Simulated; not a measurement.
# CoSe2, PBE: a self-consistent calculation at fixed positions

Program: an electronic-structure code (development build), plane waves with its own PAW datasets. The cell is a known structure type with other elements put in, then strained and with its atoms displaced. It was generated, and needn't be a real material.

## Input

Lengths are in Å, energies in eV and positions fractional. Keys for the starting density, mixing and convergence are left out.

```yaml
crystal:
  lattice:
    - [1.751885, 3.048206, -0.01544]
    - [-1.780845, 3.064926, -0.001334]
    - [-0.019352, -0.013286, 4.829117]
  atoms:
    - { symbol: Co, position: [0.894535, 0.131187, 0.022849] }
    - { symbol: Se, position: [0.332949, 0.373604, 0.197159] }
    - { symbol: Se, position: [0.716733, 0.567128, 0.700926] }
kpoints:
  mp_grid: { grid: [6, 6, 4], shift: [0.5, 0.0, 0.5] }
magnetization:
  spin_polarized: true
  magnetic_field: 172.59
scf:
  occupations: { method: fermi_dirac }
hamiltonian:
  pseudopotentials: { kind: paw }
  xc: pbe
basis:
  ecutwfc: 420
```

## Result

- Free energy: -16062.9661 eV per cell, -5354.3220 eV per atom (its zero depends on the PAW datasets)
- Energy extrapolated to zero smearing: -16062.9285 eV per cell
- Valence electrons: 49
- k-points at the start of the run: 72
- Spin: collinear
- Total spin moment of the cell: about 0.1 μB

Electrons near each atom are the smooth valence density's integral over a sphere (radii in Å: Co 1.39, Se 1.40). The spheres may overlap, only waves up to 11 Å⁻¹ are summed, and the values aren't ionic charges. The spin moments are the program's own, from other spheres that don't overlap.

| Atom | Electrons | Spin moment, μB |
|---|---|---|
| Co 1 | 17.86 | 0.03 |
| Se 2 | 15.67 | 0.00 |
| Se 3 | 15.13 | 0.01 |

Long-wave Fourier components of the smooth valence density, as the integral over the cell of the density times exp(-iG·r), in electrons:

| h k l | d, Å | Re | Im |
|---|---|---|---|
| 0 0 1 | 4.829 | 15.1 | -2.01 |
| 0 1 0 | 3.071 | -9.10 | -12.8 |
| 1 1 0 | 3.056 | 7.31 | -2.21 |
| 1 0 0 | 3.046 | 2.28 | 9.08 |
| 0 1 1 | 2.596 | -3.44 | -15.2 |
| 1 1 -1 | 2.589 | -6.63 | 5.24 |
| 1 0 -1 | 2.588 | 24.1 | 0.15 |
| 0 1 -1 | 2.587 | 19.8 | -8.85 |
| 1 1 1 | 2.576 | 28.8 | 2.96 |
| 1 0 1 | 2.565 | -7.98 | 2.86 |
| 0 0 2 | 2.414 | -4.20 | -14.2 |
| 0 1 2 | 1.902 | 12.1 | 0.55 |
| 1 0 -2 | 1.901 | 9.26 | 3.46 |
| 1 1 -2 | 1.900 | 11.7 | -0.71 |

This state isn't known to be the ground state.
